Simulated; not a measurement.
# Os2As4, a composed functional: a self-consistent calculation at fixed positions

Program: an electronic-structure code (development build), plane waves with its own PAW datasets. The cell is a known structure type with other elements put in, at an estimated volume. It was generated, and needn't be a real material.

## Input

Lengths are in Å, energies in eV and positions fractional. Keys for the starting density, mixing and convergence are left out.

```yaml
crystal:
  lattice:
    - [5.311972, 0.0, 0.0]
    - [0.0, 6.146068, 0.0]
    - [0.0, 0.0, 3.038879]
  atoms:
    - { symbol: Os, position: [0.0, 0.0, 0.0], spin: 2.0 }
    - { symbol: Os, position: [0.5, 0.5, 0.5], spin: 2.0 }
    - { symbol: As, position: [0.1634, 0.3723, 0.0] }
    - { symbol: As, position: [0.8366, 0.6277, 0.0] }
    - { symbol: As, position: [0.6634, 0.1277, 0.5] }
    - { symbol: As, position: [0.3366, 0.8723, 0.5] }
kpoints:
  mp_grid: { grid: [2, 2, 4], shift: [0, 0, 0] }
magnetization:
  spin_polarized: true
scf:
  occupations: { method: fermi_dirac, width: 0.0261 }
hamiltonian:
  pseudopotentials: { kind: paw }
  xc:
    exchange: pbe
    correlation: pbe
    exx: { coeff: 0.322, omega: 0.182 }
basis:
  ecutwfc: 420
```

## Result

The hybrid ran on the mesh above. Its free energy and density were then corrected to a 4×3×6 mesh, by adding the change that a PBE run showed between the two meshes.

- Free energy: -42205.4061 eV per cell, -7034.2344 eV per atom (its zero depends on the PAW datasets)
- Valence electrons: 92
- k-points at the start of the run: 12
- Spin: collinear, with every site's spin moment under 0.01 μB

Electrons near each atom are the smooth valence density's integral over a sphere (radii in Å: Os 1.40, As 1.40). The spheres may overlap, only waves up to 11 Å⁻¹ are summed, and the values aren't ionic charges.

| Atom | Electrons |
|---|---|
| Os 1 | 15.20 |
| Os 2 | 15.20 |
| As 3 | 14.47 |
| As 4 | 14.47 |
| As 5 | 14.47 |
| As 6 | 14.47 |

Long-wave Fourier components of the smooth valence density, as its integral over the cell times exp(-iG·r), in electrons:

| h k l | d, Å | Re | Im |
|---|---|---|---|
| 1 1 0 | 4.019 | 6.24 | 0.00 |
| 1 -1 0 | 4.019 | 6.24 | 0.00 |
| 0 2 0 | 3.073 | 17.1 | 0.00 |
| 0 1 1 | 2.724 | -9.66 | 0.00 |
| 0 1 -1 | 2.724 | -9.66 | 0.00 |
| 1 2 0 | 2.660 | 31.3 | 0.00 |
| 1 -2 0 | 2.660 | -31.3 | 0.00 |
| 2 0 0 | 2.656 | -1.37 | 0.00 |
| 1 0 1 | 2.638 | 34.9 | 0.00 |
| 1 0 -1 | 2.638 | 34.9 | 0.00 |
| 2 1 0 | 2.438 | -21.9 | 0.00 |
| 2 -1 0 | 2.438 | 21.9 | 0.00 |
| 1 1 1 | 2.424 | -21.0 | 0.00 |
| 1 1 -1 | 2.424 | -21.0 | 0.00 |

This state isn't known to be the ground state.
